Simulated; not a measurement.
# Mn4S2O10, a composed functional: a self-consistent calculation at fixed positions

Program: an electronic-structure code (development build), plane waves with its own PAW datasets. The cell is a known structure type with other elements put in, at an estimated volume. It was generated, and needn't be a real material.

## Input

Lengths are in Å, energies in eV and positions fractional. Keys for the starting density, mixing and convergence are left out.

```yaml
crystal:
  lattice:
    - [4.75260392, 3.20509085, 0.0]
    - [4.75260392, -3.20509085, 0.0]
    - [-0.60721763, -3.20509085, -6.54723187]
  atoms:
    - { symbol: Mn, position: [0.5, 0.0, 0.0] }
    - { symbol: Mn, position: [0.0, 0.5, 0.0] }
    - { symbol: Mn, position: [0.8539, 0.0721, 0.7818] }
    - { symbol: Mn, position: [0.1461, 0.9279, 0.2182] }
    - { symbol: S, position: [0.2867, 0.6024, 0.6843] }
    - { symbol: S, position: [0.7133, 0.3976, 0.3157] }
    - { symbol: O, position: [0.4806, 0.7038, 0.7768] }
    - { symbol: O, position: [0.5194, 0.2962, 0.2232] }
    - { symbol: O, position: [0.8354, 0.2947, 0.5407] }
    - { symbol: O, position: [0.1646, 0.7053, 0.4593] }
    - { symbol: O, position: [0.1297, 0.1514, 0.9783] }
    - { symbol: O, position: [0.8703, 0.8486, 0.0217] }
    - { symbol: O, position: [0.4324, 0.301, 0.7502] }
    - { symbol: O, position: [0.9488, 0.3178, 0.2498] }
    - { symbol: O, position: [0.5676, 0.699, 0.2498] }
    - { symbol: O, position: [0.0512, 0.6822, 0.7502] }
kpoints:
  mp_grid: { grid: [4, 4, 3], shift: [0.5, 0.5, 0.0] }
magnetization:
  spin_polarized: false
scf:
  occupations: { method: fermi_dirac, width: 0.1318 }
  lower_state_search: "off"
hamiltonian:
  pseudopotentials: { kind: paw }
  xc:
    exchange: { pbe: { weight: 1.0, kappa: 0.94, mu: 0.1562 } }
    correlation: lda
basis:
  ecutwfc: 420
```

## Result

- Free energy: -23121.8362 eV per cell, -1445.1148 eV per atom (its zero depends on the PAW datasets)
- Energy extrapolated to zero smearing: -23121.1467 eV per cell
- Valence electrons: 132
- k-points at the start of the run: 24
- Spin: not polarised

Electrons near each atom are the smooth valence density's integral over a sphere (radii in Å: Mn 1.40, S 1.32, O 0.95). The spheres may overlap, only waves up to 11 Å⁻¹ are summed, and the values aren't ionic charges.

| Atom | Electrons |
|---|---|
| Mn 1 | 14.74 |
| Mn 2 | 14.74 |
| Mn 3 | 14.75 |
| Mn 4 | 14.75 |
| S 5 | 9.83 |
| S 6 | 9.83 |
| O 7 | 5.92 |
| O 8 | 5.92 |
| O 9 | 5.99 |
| O 10 | 5.99 |
| O 11 | 5.78 |
| O 12 | 5.78 |
| O 13 | 5.93 |
| O 14 | 5.93 |
| O 15 | 5.93 |
| O 16 | 5.93 |

Long-wave Fourier components of the smooth valence density, as its integral over the cell times exp(-iG·r), in electrons:

| h k l | d, Å | Re | Im |
|---|---|---|---|
| 0 0 1 | 6.547 | 31.0 | 0.00 |
| 0 1 0 | 5.010 | 8.83 | 0.00 |
| 1 0 -1 | 5.010 | 8.83 | 0.00 |
| 0 1 1 | 4.832 | 16.3 | 0.00 |
| 1 0 0 | 4.832 | 16.3 | 0.00 |
| 1 1 0 | 4.732 | 10.5 | 0.00 |
| 1 1 -1 | 4.015 | -7.59 | 0.00 |
| 1 1 1 | 3.678 | -49.5 | 0.00 |
| 0 1 -1 | 3.460 | 12.3 | 0.00 |
| 1 0 -2 | 3.460 | 12.3 | 0.00 |
| 0 1 2 | 3.289 | -2.11 | 0.00 |
| 1 0 1 | 3.289 | -2.11 | 0.00 |
| 0 0 2 | 3.274 | -12.0 | 0.00 |
| 1 -1 -1 | 3.205 | 19.2 | 0.00 |

This state isn't known to be the ground state.
